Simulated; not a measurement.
# F6NaYTl2, r2SCAN: a self-consistent calculation at fixed positions

Program: an electronic-structure code (development build), plane waves with its own PAW datasets. The cell is disordered. It was generated, and needn't be a real material.

## Input

Lengths are in Å, energies in eV and positions fractional. Keys for the starting density, mixing and convergence are left out.

```yaml
crystal:
  lattice:
    - [5.708357, 1.430655, -0.369737]
    - [-4.028376, 4.342721, 0.07405]
    - [0.576343, -0.131393, 5.023297]
  atoms:
    - { symbol: F, position: [0.011583, 0.117341, 0.661623] }
    - { symbol: F, position: [0.65023, 0.553945, 0.774606] }
    - { symbol: F, position: [0.602081, 0.298921, 0.055664] }
    - { symbol: F, position: [0.368172, 0.980303, 0.903177] }
    - { symbol: F, position: [0.169348, 0.599203, 0.064844] }
    - { symbol: F, position: [0.64337, 0.847815, 0.828308] }
    - { symbol: Na, position: [0.665253, 0.732444, 0.288078] }
    - { symbol: "Y", position: [0.082349, 0.579541, 0.567946] }
    - { symbol: Tl, position: [0.156179, 0.201919, 0.100866] }
    - { symbol: Tl, position: [0.484923, 0.172121, 0.496022] }
kpoints:
  mp_grid: { grid: [4, 4, 4], shift: [0.5, 0.0, 0.5] }
magnetization:
  spin_polarized: false
scf:
  occupations: { method: fermi_dirac, width: 0.1074 }
  lower_state_search: "off"
hamiltonian:
  pseudopotentials: { kind: paw }
  xc: r2scan
basis:
  ecutwfc: 500
```

## Result

- Free energy: -33121.8773 eV per cell, -3312.1877 eV per atom (its zero depends on the PAW datasets)
- Energy extrapolated to zero smearing: -33121.8528 eV per cell
- Valence electrons: 88
- k-points at the start of the run: 32
- Spin: not polarised

Electrons near each atom are the smooth valence density's integral over a sphere (radii in Å: F 0.96, Na 1.40, Y 1.40, Tl 1.40). The spheres may overlap, only waves up to 11 Å⁻¹ are summed, and the values aren't ionic charges.

| Atom | Electrons |
|---|---|
| F 1 | 6.68 |
| F 2 | 6.68 |
| F 3 | 6.73 |
| F 4 | 6.73 |
| F 5 | 6.70 |
| F 6 | 6.68 |
| Na 7 | 8.21 |
| Y 8 | 8.51 |
| Tl 9 | 11.29 |
| Tl 10 | 11.32 |

Long-wave Fourier components of the smooth valence density, as its integral over the cell times exp(-iG·r), in electrons:

| h k l | d, Å | Re | Im |
|---|---|---|---|
| 0 1 0 | 5.179 | 1.91 | -5.71 |
| 1 0 0 | 5.169 | -9.55 | -3.16 |
| 1 -1 0 | 5.073 | 4.24 | -4.11 |
| 0 0 1 | 5.040 | 7.36 | 6.01 |
| 0 1 -1 | 3.752 | 3.70 | -4.32 |
| 1 -1 1 | 3.713 | 2.64 | -0.12 |
| 1 0 1 | 3.611 | -6.60 | -5.42 |
| 1 0 -1 | 3.606 | 1.11 | -4.84 |
| 0 1 1 | 3.487 | -2.97 | 4.17 |
| 1 -1 -1 | 3.451 | 1.27 | 5.28 |
| 1 1 0 | 3.007 | -14.4 | -4.91 |
| 1 -2 0 | 2.951 | 18.0 | 4.25 |
| 2 -1 0 | 2.945 | 1.25 | 29.1 |
| 1 -2 1 | 2.645 | -9.10 | -0.74 |

This state isn't known to be the ground state.
